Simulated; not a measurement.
# Lu2N4Cl4, LDA: a self-consistent calculation at fixed positions

Program: an electronic-structure code (development build), plane waves with its own PAW datasets. The cell is a slab in vacuum. It was generated, and needn't be a real material.

## Input

Lengths are in Å, energies in eV and positions fractional. Keys for the starting density, mixing and convergence are left out.

```yaml
crystal:
  lattice:
    - [5.998188, 0.0, 0.0]
    - [0.127151, 3.92953, 0.0]
    - [0.0, 0.0, 19.167491]
  atoms:
    - { symbol: Lu, position: [0.023894, 0.02034, 0.14981] }
    - { symbol: Lu, position: [0.961372, 0.91743, 0.446497] }
    - { symbol: "N", position: [0.254469, 0.982123, 0.074953] }
    - { symbol: "N", position: [0.232877, 0.964823, 0.375776] }
    - { symbol: "N", position: [0.744698, 0.989676, 0.228663] }
    - { symbol: "N", position: [0.696085, 0.985549, 0.526076] }
    - { symbol: Cl, position: [0.227903, 0.474046, 0.21399] }
    - { symbol: Cl, position: [0.177911, 0.480601, 0.525845] }
    - { symbol: Cl, position: [0.802717, 0.501042, 0.086088] }
    - { symbol: Cl, position: [0.719327, 0.469417, 0.381032] }
kpoints:
  mp_grid: { grid: [3, 5, 1], shift: [0.0, 0.5, 0.0] }
magnetization:
  spin_polarized: false
scf:
  occupations: { method: fermi_dirac }
  lower_state_search: "off"
hamiltonian:
  pseudopotentials: { kind: paw }
  xc: lda
basis:
  ecutwfc: 420
```

## Result

- Free energy: -34645.4231 eV per cell, -3464.5423 eV per atom (its zero depends on the PAW datasets)
- Energy extrapolated to zero smearing: -34645.0317 eV per cell
- Valence electrons: 98
- k-points at the start of the run: 8
- Spin: not polarised

Electrons near each atom are the smooth valence density's integral over a sphere (radii in Å: Lu 1.40, N 1.02, Cl 1.28). The spheres may overlap, only waves up to 11 Å⁻¹ are summed, and the values aren't ionic charges.

| Atom | Electrons |
|---|---|
| Lu 1 | 23.21 |
| Lu 2 | 23.00 |
| N 3 | 4.31 |
| N 4 | 4.23 |
| N 5 | 4.15 |
| N 6 | 4.17 |
| Cl 7 | 6.15 |
| Cl 8 | 6.09 |
| Cl 9 | 6.13 |
| Cl 10 | 6.09 |

Long-wave Fourier components of the smooth valence density, as its integral over the cell times exp(-iG·r), in electrons:

| h k l | d, Å | Re | Im |
|---|---|---|---|
| 0 0 1 | 19.168 | -16.5 | -51.7 |
| 0 0 2 | 9.584 | 17.9 | -13.9 |
| 0 0 3 | 6.389 | -40.7 | -30.6 |
| 1 0 0 | 5.995 | 46.2 | 1.92 |
| 1 0 1 | 5.722 | -6.60 | -32.3 |
| 1 0 -1 | 5.722 | -5.75 | 18.5 |
| 1 0 2 | 5.083 | 3.03 | -4.73 |
| 1 0 -2 | 5.083 | 18.4 | 14.9 |
| 0 0 4 | 4.792 | -11.6 | 25.6 |
| 1 0 3 | 4.372 | -25.8 | -21.4 |
| 1 0 -3 | 4.372 | -36.3 | 24.9 |
| 0 1 0 | 3.929 | 33.0 | 6.87 |
| 0 1 1 | 3.849 | -3.29 | -29.4 |
| 0 1 -1 | 3.849 | -5.10 | 9.35 |

This state isn't known to be the ground state.
